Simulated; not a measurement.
# Sr4Ge2Se8, PBE: a self-consistent calculation at fixed positions

Program: an electronic-structure code (development build), plane waves with its own PAW datasets. The cell is a known structure type with other elements put in, then strained and with its atoms displaced. It was generated, and needn't be a real material.

## Input

Lengths are in Å, energies in eV and positions fractional. Keys for the starting density, mixing and convergence are left out.

```yaml
crystal:
  lattice:
    - [6.624561, 0.021701, -0.012021]
    - [0.022005, 6.841861, -0.051632]
    - [-2.862447, -0.07241, 8.56829]
  atoms:
    - { symbol: Sr, position: [0.295707, 0.250989, 0.077501] }
    - { symbol: Sr, position: [0.690553, 0.742821, 0.913771] }
    - { symbol: Sr, position: [0.210703, 0.236349, 0.525172] }
    - { symbol: Sr, position: [0.791687, 0.761948, 0.466517] }
    - { symbol: Ge, position: [0.80324, 0.270854, 0.71931] }
    - { symbol: Ge, position: [0.190757, 0.750257, 0.288597] }
    - { symbol: Se, position: [0.627045, 0.242722, 0.443258] }
    - { symbol: Se, position: [0.366162, 0.747842, 0.568585] }
    - { symbol: Se, position: [0.988971, 0.489141, 0.230403] }
    - { symbol: Se, position: [0.003522, 0.006786, 0.771799] }
    - { symbol: Se, position: [0.017578, 0.508539, 0.768495] }
    - { symbol: Se, position: [0.004783, 0.995339, 0.239793] }
    - { symbol: Se, position: [0.598613, 0.238257, 0.85696] }
    - { symbol: Se, position: [0.422726, 0.759164, 0.139041] }
kpoints:
  mp_grid: { grid: [3, 3, 2], shift: [0.0, 0.5, 0.5] }
magnetization:
  spin_polarized: false
scf:
  occupations: { method: fermi_dirac }
  lower_state_search: "off"
hamiltonian:
  pseudopotentials: { kind: paw }
  xc: pbe
basis:
  ecutwfc: 420
```

## Result

- Free energy: -66534.8398 eV per cell, -4752.4886 eV per atom (its zero depends on the PAW datasets)
- Energy extrapolated to zero smearing: -66534.8398 eV per cell
- Valence electrons: 196
- k-points at the start of the run: 9
- Spin: not polarised

Electrons near each atom are the smooth valence density's integral over a sphere (radii in Å: Sr 1.40, Ge 1.40, Se 1.40). The spheres may overlap, only waves up to 11 Å⁻¹ are summed, and the values aren't ionic charges.

| Atom | Electrons |
|---|---|
| Sr 1 | 7.95 |
| Sr 2 | 7.94 |
| Sr 3 | 8.01 |
| Sr 4 | 7.99 |
| Ge 5 | 13.85 |
| Ge 6 | 13.71 |
| Se 7 | 15.08 |
| Se 8 | 15.06 |
| Se 9 | 15.20 |
| Se 10 | 15.22 |
| Se 11 | 15.31 |
| Se 12 | 15.42 |
| Se 13 | 15.28 |
| Se 14 | 15.09 |

Long-wave Fourier components of the smooth valence density, as the integral over the cell of the density times exp(-iG·r), in electrons:

| h k l | d, Å | Re | Im |
|---|---|---|---|
| 0 0 1 | 8.562 | -9.94 | 1.32 |
| 0 1 0 | 6.841 | 1.74 | -0.28 |
| 1 0 0 | 6.279 | 21.0 | -0.21 |
| 1 0 -1 | 6.069 | 27.4 | 2.03 |
| 0 1 -1 | 5.384 | -30.3 | 1.80 |
| 0 1 1 | 5.306 | 28.2 | -2.04 |
| 1 1 0 | 4.629 | 28.0 | -2.06 |
| 1 -1 0 | 4.623 | -31.4 | -0.19 |
| 1 1 -1 | 4.567 | -11.1 | -4.63 |
| 1 -1 -1 | 4.513 | 11.4 | 4.85 |
| 1 0 1 | 4.435 | -25.9 | 0.20 |
| 0 0 2 | 4.281 | -39.8 | 2.21 |
| 1 0 -2 | 4.217 | -32.9 | -3.72 |
| 1 -1 1 | 3.733 | 9.80 | -0.72 |

This state isn't known to be the ground state.
